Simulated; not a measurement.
# O7Re2Bi2, PBE: a self-consistent calculation at fixed positions

Program: an electronic-structure code (development build), plane waves with its own PAW datasets. The cell is a crystal's, with a point defect. It was generated, and needn't be a real material.

## Input

Lengths are in Å, energies in eV and positions fractional. Keys for the starting density, mixing and convergence are left out.

```yaml
crystal:
  lattice:
    - [3.960313, 0.005377, -0.018472]
    - [1.969711, -7.716745, 0.00586]
    - [0.026627, 0.011203, -5.756045]
  atoms:
    - { symbol: O, position: [0.180472, 0.617459, 0.518567] }
    - { symbol: O, position: [0.810456, 0.374985, 0.477926] }
    - { symbol: O, position: [0.198746, 0.622995, 0.986758] }
    - { symbol: Re, position: [0.077185, 0.838137, 0.753135] }
    - { symbol: Re, position: [0.89903, 0.172927, 0.242551] }
    - { symbol: Bi, position: [0.316444, 0.3787, 0.757627] }
    - { symbol: Bi, position: [0.686672, 0.620807, 0.253185] }
    - { symbol: O, position: [0.590986, 0.824458, 0.75114] }
    - { symbol: O, position: [0.409284, 0.183042, 0.251449] }
    - { symbol: O, position: [0.997593, 0.001421, 0.014277] }
    - { symbol: O, position: [0.995025, 0.002139, 0.505052] }
kpoints:
  mp_grid: { grid: [5, 3, 3], shift: [0.5, 0.5, 0.0] }
magnetization:
  spin_polarized: false
scf:
  occupations: { method: fermi_dirac }
  lower_state_search: "off"
hamiltonian:
  pseudopotentials: { kind: paw }
  xc: pbe
basis:
  ecutwfc: 420
```

## Result

- Free energy: -50496.7464 eV per cell, -4590.6133 eV per atom (its zero depends on the PAW datasets)
- Energy extrapolated to zero smearing: -50496.6670 eV per cell
- Valence electrons: 102
- k-points at the start of the run: 23
- Spin: not polarised

Electrons near each atom are the smooth valence density's integral over a sphere (radii in Å: O 0.95, Re 1.40, Bi 1.40). The spheres may overlap, only waves up to 11 Å⁻¹ are summed, and the values aren't ionic charges.

| Atom | Electrons |
|---|---|
| O 1 | 5.61 |
| O 2 | 5.63 |
| O 3 | 5.62 |
| Re 4 | 13.97 |
| Re 5 | 14.02 |
| Bi 6 | 12.55 |
| Bi 7 | 12.53 |
| O 8 | 5.67 |
| O 9 | 5.67 |
| O 10 | 5.73 |
| O 11 | 5.68 |

Long-wave Fourier components of the smooth valence density, as its integral over the cell times exp(-iG·r), in electrons:

| h k l | d, Å | Re | Im |
|---|---|---|---|
| 0 1 0 | 7.719 | -1.91 | 3.06 |
| 0 0 1 | 5.756 | -4.36 | 0.01 |
| 0 1 -1 | 4.623 | 19.1 | 2.73 |
| 0 1 1 | 4.606 | -11.2 | 3.53 |
| 0 2 0 | 3.860 | -4.78 | -4.19 |
| 1 0 0 | 3.838 | 16.3 | -2.99 |
| 1 1 0 | 3.833 | 18.0 | 5.72 |
| 0 2 -1 | 3.211 | 36.3 | -5.16 |
| 1 0 1 | 3.208 | 19.0 | -4.42 |
| 1 1 1 | 3.203 | -21.0 | 3.76 |
| 0 2 1 | 3.200 | -37.6 | -3.02 |
| 1 0 -1 | 3.179 | -22.5 | -5.18 |
| 1 1 -1 | 3.179 | 19.4 | 4.76 |
| 1 -1 0 | 3.143 | 12.0 | 2.19 |

This state isn't known to be the ground state.
